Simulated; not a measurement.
# Cd8Fe4, PBE: a self-consistent calculation at fixed positions

Program: an electronic-structure code (development build), plane waves with its own PAW datasets. The cell is disordered. It was generated, and needn't be a real material.

## Input

Lengths are in Å, energies in eV and positions fractional. Keys for the starting density, mixing and convergence are left out.

```yaml
crystal:
  lattice:
    - [5.334259, -1.292967, -0.108544]
    - [-0.765713, 7.741274, -0.107316]
    - [0.706344, -0.079039, 5.982299]
  atoms:
    - { symbol: Cd, position: [0.599475, 0.460674, 0.3608] }
    - { symbol: Cd, position: [0.301534, 0.245319, 0.717751] }
    - { symbol: Cd, position: [0.231978, 0.468085, 0.079992] }
    - { symbol: Cd, position: [0.153606, 0.967943, 0.053952] }
    - { symbol: Cd, position: [0.410522, 0.911598, 0.402867] }
    - { symbol: Cd, position: [0.80131, 0.521433, 0.918765] }
    - { symbol: Cd, position: [0.419486, 0.650878, 0.685949] }
    - { symbol: Cd, position: [0.667385, 0.177957, 0.10048] }
    - { symbol: Fe, position: [0.645554, 0.817914, 0.034292] }
    - { symbol: Fe, position: [0.017686, 0.410354, 0.50627] }
    - { symbol: Fe, position: [0.77081, 0.068656, 0.685483] }
    - { symbol: Fe, position: [0.943158, 0.788602, 0.618606] }
kpoints:
  mp_grid: { grid: [4, 3, 3], shift: [0.5, 0.5, 0.0] }
magnetization:
  spin_polarized: false
scf:
  occupations: { method: fermi_dirac }
  lower_state_search: "off"
hamiltonian:
  pseudopotentials: { kind: paw }
  xc: pbe
basis:
  ecutwfc: 420
```

## Result

- Free energy: -83947.6274 eV per cell, -6995.6356 eV per atom (its zero depends on the PAW datasets)
- Energy extrapolated to zero smearing: -83947.2482 eV per cell
- Valence electrons: 224
- k-points at the start of the run: 18
- Spin: not polarised

Electrons near each atom are the smooth valence density's integral over a sphere (radii in Å: Cd 1.40, Fe 1.40). The spheres may overlap, only waves up to 11 Å⁻¹ are summed, and the values aren't ionic charges.

| Atom | Electrons |
|---|---|
| Cd 1 | 18.89 |
| Cd 2 | 18.78 |
| Cd 3 | 18.85 |
| Cd 4 | 18.73 |
| Cd 5 | 18.91 |
| Cd 6 | 18.87 |
| Cd 7 | 18.96 |
| Cd 8 | 18.87 |
| Fe 9 | 15.41 |
| Fe 10 | 15.32 |
| Fe 11 | 15.26 |
| Fe 12 | 15.27 |

Long-wave Fourier components of the smooth valence density, as its integral over the cell times exp(-iG·r), in electrons:

| h k l | d, Å | Re | Im |
|---|---|---|---|
| 0 1 0 | 7.345 | -11.9 | 1.62 |
| 0 0 1 | 5.996 | 8.97 | 14.4 |
| 1 0 0 | 5.162 | -19.8 | 4.88 |
| 1 -1 0 | 5.078 | -0.71 | 4.29 |
| 0 1 -1 | 4.660 | 10.4 | -2.29 |
| 0 1 1 | 4.630 | -0.58 | -6.42 |
| 1 0 1 | 4.098 | 3.18 | 23.6 |
| 1 -1 1 | 4.066 | -3.92 | 17.0 |
| 1 0 -1 | 3.749 | 2.83 | -6.69 |
| 1 -1 -1 | 3.709 | 17.0 | -26.6 |
| 1 1 0 | 3.692 | -3.69 | -3.57 |
| 0 2 0 | 3.672 | 27.3 | 18.7 |
| 1 -2 0 | 3.601 | -8.82 | -15.5 |
| 1 1 1 | 3.233 | -12.0 | -4.03 |

This state isn't known to be the ground state.
